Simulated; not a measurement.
# Au8In4Nd4, r2SCAN: a self-consistent calculation at fixed positions

Program: an electronic-structure code (development build), plane waves with its own PAW datasets. The cell is a slab in vacuum. It was generated, and needn't be a real material.

## Input

Lengths are in Å, energies in eV and positions fractional. Keys for the starting density, mixing and convergence are left out.

```yaml
crystal:
  lattice:
    - [4.933047, 0.0, 0.0]
    - [2.303735, 4.353343, 0.0]
    - [0.0, 0.0, 24.475576]
  atoms:
    - { symbol: Au, position: [0.333574, 0.305059, 0.018454] }
    - { symbol: Au, position: [0.560348, 0.628649, 0.180839] }
    - { symbol: Au, position: [0.000322, 0.829218, 0.355044] }
    - { symbol: Au, position: [0.277349, 0.138835, 0.508449] }
    - { symbol: Au, position: [0.986117, 0.953152, 0.105363] }
    - { symbol: Au, position: [0.297563, 0.210622, 0.265038] }
    - { symbol: Au, position: [0.626942, 0.515077, 0.407866] }
    - { symbol: Au, position: [0.023179, 0.771126, 0.587617] }
    - { symbol: In, position: [0.237829, 0.295736, 0.145583] }
    - { symbol: In, position: [0.602399, 0.539346, 0.306328] }
    - { symbol: In, position: [0.950339, 0.84856, 0.460666] }
    - { symbol: In, position: [0.339466, 0.130469, 0.629056] }
    - { symbol: Nd, position: [0.666717, 0.550868, 0.062096] }
    - { symbol: Nd, position: [0.979926, 0.827564, 0.223978] }
    - { symbol: Nd, position: [0.255507, 0.246179, 0.392029] }
    - { symbol: Nd, position: [0.674847, 0.44131, 0.540657] }
kpoints:
  mp_grid: { grid: [4, 4, 1], shift: [0.5, 0.5, 0.0] }
magnetization:
  spin_polarized: false
scf:
  occupations: { method: fermi_dirac }
  lower_state_search: standard
hamiltonian:
  pseudopotentials: { kind: paw }
  xc: r2scan
basis:
  ecutwfc: 500
```

## Result

- Free energy: -157131.2792 eV per cell, -9820.7050 eV per atom (its zero depends on the PAW datasets)
- Energy extrapolated to zero smearing: -157130.4863 eV per cell
- Valence electrons: 260
- k-points at the start of the run: 8
- Spin: not polarised

Electrons near each atom are the smooth valence density's integral over a sphere (radii in Å: Au 1.40, In 1.40, Nd 1.40). The spheres may overlap, only waves up to 11 Å⁻¹ are summed, and the values aren't ionic charges.

| Atom | Electrons |
|---|---|
| Au 1 | 17.86 |
| Au 2 | 18.00 |
| Au 3 | 18.05 |
| Au 4 | 18.01 |
| Au 5 | 17.97 |
| Au 6 | 17.94 |
| Au 7 | 18.13 |
| Au 8 | 17.84 |
| In 9 | 11.54 |
| In 10 | 11.59 |
| In 11 | 11.58 |
| In 12 | 11.32 |
| Nd 13 | 11.59 |
| Nd 14 | 11.65 |
| Nd 15 | 11.74 |
| Nd 16 | 11.56 |

Long-wave Fourier components of the smooth valence density, as the integral over the cell of the density times exp(-iG·r), in electrons:

| h k l | d, Å | Re | Im |
|---|---|---|---|
| 0 0 1 | 24.476 | -49.5 | -104 |
| 0 0 2 | 12.238 | 30.8 | -33.9 |
| 0 0 3 | 8.159 | -4.30 | -6.69 |
| 0 0 4 | 6.119 | -14.8 | -22.3 |
| 0 0 5 | 4.895 | 22.2 | 0.90 |
| 1 0 0 | 4.360 | 3.14 | -27.7 |
| 0 1 0 | 4.353 | -6.53 | -3.16 |
| 1 0 1 | 4.293 | -13.7 | 3.79 |
| 1 0 -1 | 4.293 | -10.9 | -1.62 |
| 0 1 1 | 4.286 | -2.79 | 2.95 |
| 0 1 -1 | 4.286 | -15.7 | -22.6 |
| 1 1 0 | 4.223 | -4.50 | 7.91 |
| 1 1 1 | 4.161 | -4.43 | -7.02 |
| 1 1 -1 | 4.161 | 6.25 | 10.8 |

This state isn't known to be the ground state. Spin polarisation was switched off, and a magnetic state may lie much lower.
